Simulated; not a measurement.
# SeCs2Cl6, PBE: a self-consistent calculation at fixed positions

Program: an electronic-structure code (development build), plane waves with its own PAW datasets. The cell matches entry 1010187 of the Crystallography Open Database, at 1.013 times its volume per atom.

## Input

Lengths are in Å, energies in eV and positions fractional. Keys for the starting density, mixing and convergence are left out.

```yaml
crystal:
  lattice:
    - [0.0, 5.152308, 5.152308]
    - [5.152308, 0.0, 5.152308]
    - [5.152308, 5.152308, 0.0]
  atoms:
    - { symbol: Se, position: [0.0, 0.0, 0.0] }
    - { symbol: Cs, position: [0.25, 0.25, 0.25] }
    - { symbol: Cs, position: [0.75, 0.75, 0.75] }
    - { symbol: Cl, position: [0.765, 0.235, 0.235] }
    - { symbol: Cl, position: [0.235, 0.765, 0.235] }
    - { symbol: Cl, position: [0.235, 0.765, 0.765] }
    - { symbol: Cl, position: [0.765, 0.235, 0.765] }
    - { symbol: Cl, position: [0.235, 0.235, 0.765] }
    - { symbol: Cl, position: [0.765, 0.765, 0.235] }
kpoints:
  mp_grid: { grid: [3, 3, 3], shift: [0.0, 0.0, 0.0] }
magnetization:
  spin_polarized: false
scf:
  occupations: { method: fermi_dirac }
  lower_state_search: "off"
hamiltonian:
  pseudopotentials: { kind: paw }
  xc: pbe
basis:
  ecutwfc: 420
```

## Result

- Free energy: -23298.1027 eV per cell, -2588.6781 eV per atom (its zero depends on the PAW datasets)
- Energy extrapolated to zero smearing: -23298.1027 eV per cell
- Valence electrons: 76
- k-points at the start of the run: 4
- Spin: not polarised

Electrons near each atom are the smooth valence density's integral over a sphere (radii in Å: Se 1.40, Cs 1.40, Cl 1.28). The spheres may overlap, only waves up to 11 Å⁻¹ are summed, and the values aren't ionic charges.

| Atom | Electrons |
|---|---|
| Se 1 | 14.81 |
| Cs 2 | 6.68 |
| Cs 3 | 6.68 |
| Cl 4 | 6.18 |
| Cl 5 | 6.18 |
| Cl 6 | 6.18 |
| Cl 7 | 6.18 |
| Cl 8 | 6.18 |
| Cl 9 | 6.18 |

Long-wave Fourier components of the smooth valence density, as its integral over the cell times exp(-iG·r), in electrons:

| h k l | d, Å | Re | Im |
|---|---|---|---|
| 0 0 1 | 5.949 | 17.3 | 0.00 |
| 0 1 0 | 5.949 | 17.3 | 0.00 |
| 1 0 0 | 5.949 | 17.3 | 0.00 |
| 1 1 1 | 5.949 | 17.3 | 0.00 |
| 0 1 1 | 5.152 | 12.9 | 0.00 |
| 1 0 1 | 5.152 | 12.9 | 0.00 |
| 1 1 0 | 5.152 | 12.9 | 0.00 |
| 0 1 -1 | 3.643 | 11.5 | 0.00 |
| 1 0 -1 | 3.643 | 11.5 | 0.00 |
| 1 1 2 | 3.643 | 11.5 | 0.00 |
| 1 2 1 | 3.643 | 11.5 | 0.00 |
| 1 -1 0 | 3.643 | 11.5 | 0.00 |
| 2 1 1 | 3.643 | 11.5 | 0.00 |
| 0 1 2 | 3.107 | 10.1 | 0.00 |

This state isn't known to be the ground state.
